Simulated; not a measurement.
# H7Cl2N4Zn, r2SCAN: a self-consistent calculation at fixed positions

Program: an electronic-structure code (development build), plane waves with its own PAW datasets. The cell is a crystal's, with a point defect. It was generated, and needn't be a real material.

## Input

Lengths are in Å, energies in eV and positions fractional. Keys for the starting density, mixing and convergence are left out.

```yaml
crystal:
  lattice:
    - [4.633998, 4.082707, -0.042248]
    - [4.657474, -4.109354, -0.015821]
    - [1.168565, 0.01, -4.079977]
  atoms:
    - { symbol: H, position: [0.316769, 0.000318, 0.490582] }
    - { symbol: H, position: [0.997554, 0.680698, 0.545522] }
    - { symbol: H, position: [0.994072, 0.315278, 0.472049] }
    - { symbol: Cl, position: [0.288582, 0.282668, 0.00692] }
    - { symbol: Cl, position: [0.718962, 0.712895, 0.024385] }
    - { symbol: "N", position: [0.237865, 0.854612, 0.608927] }
    - { symbol: "N", position: [0.13554, 0.75229, 0.38804] }
    - { symbol: "N", position: [0.767512, 0.15147, 0.380827] }
    - { symbol: "N", position: [0.857156, 0.244789, 0.605516] }
    - { symbol: H, position: [0.379691, 0.734266, 0.690259] }
    - { symbol: H, position: [0.260848, 0.618845, 0.350674] }
    - { symbol: H, position: [0.617025, 0.257012, 0.339973] }
    - { symbol: H, position: [0.723156, 0.400423, 0.668324] }
    - { symbol: Zn, position: [0.990094, 0.004403, 0.99883] }
kpoints:
  mp_grid: { grid: [3, 3, 5], shift: [0.0, 0.5, 0.5] }
magnetization:
  spin_polarized: false
scf:
  occupations: { method: fermi_dirac }
  lower_state_search: "off"
hamiltonian:
  pseudopotentials: { kind: paw }
  xc: r2scan
basis:
  ecutwfc: 500
```

## Result

- Free energy: -7146.0859 eV per cell, -510.4347 eV per atom (its zero depends on the PAW datasets)
- Energy extrapolated to zero smearing: -7146.0525 eV per cell
- Valence electrons: 53
- k-points at the start of the run: 23
- Spin: not polarised

Electrons near each atom are the smooth valence density's integral over a sphere (radii in Å: H 0.66, Cl 1.28, N 1.02, Zn 1.40). The spheres may overlap, only waves up to 11 Å⁻¹ are summed, and the values aren't ionic charges.

| Atom | Electrons |
|---|---|
| H 1 | 0.88 |
| H 2 | 0.91 |
| H 3 | 0.97 |
| Cl 4 | 6.19 |
| Cl 5 | 6.19 |
| N 6 | 5.25 |
| N 7 | 5.31 |
| N 8 | 5.04 |
| N 9 | 5.29 |
| H 10 | 0.75 |
| H 11 | 0.86 |
| H 12 | 0.83 |
| H 13 | 0.65 |
| Zn 14 | 11.08 |

Long-wave Fourier components of the smooth valence density, as its integral over the cell times exp(-iG·r), in electrons:

| h k l | d, Å | Re | Im |
|---|---|---|---|
| 0 1 0 | 6.054 | 12.5 | -0.24 |
| 1 0 0 | 6.011 | 14.6 | 0.09 |
| 1 1 0 | 4.458 | 15.1 | -0.22 |
| 1 -1 0 | 4.096 | 4.87 | -0.35 |
| 0 0 1 | 4.072 | 3.95 | -1.10 |
| 1 0 1 | 3.725 | 4.02 | 1.11 |
| 0 1 1 | 3.715 | 4.70 | -0.19 |
| 1 1 1 | 3.544 | -1.58 | 1.68 |
| 0 1 -1 | 3.121 | 3.56 | -0.41 |
| 1 0 -1 | 3.103 | 1.33 | 1.04 |
| 0 2 0 | 3.027 | -7.79 | -0.67 |
| 2 0 0 | 3.005 | -6.12 | 1.80 |
| 1 -1 1 | 2.897 | 23.7 | 0.69 |
| 1 -1 -1 | 2.878 | 22.9 | 1.50 |

This state isn't known to be the ground state.
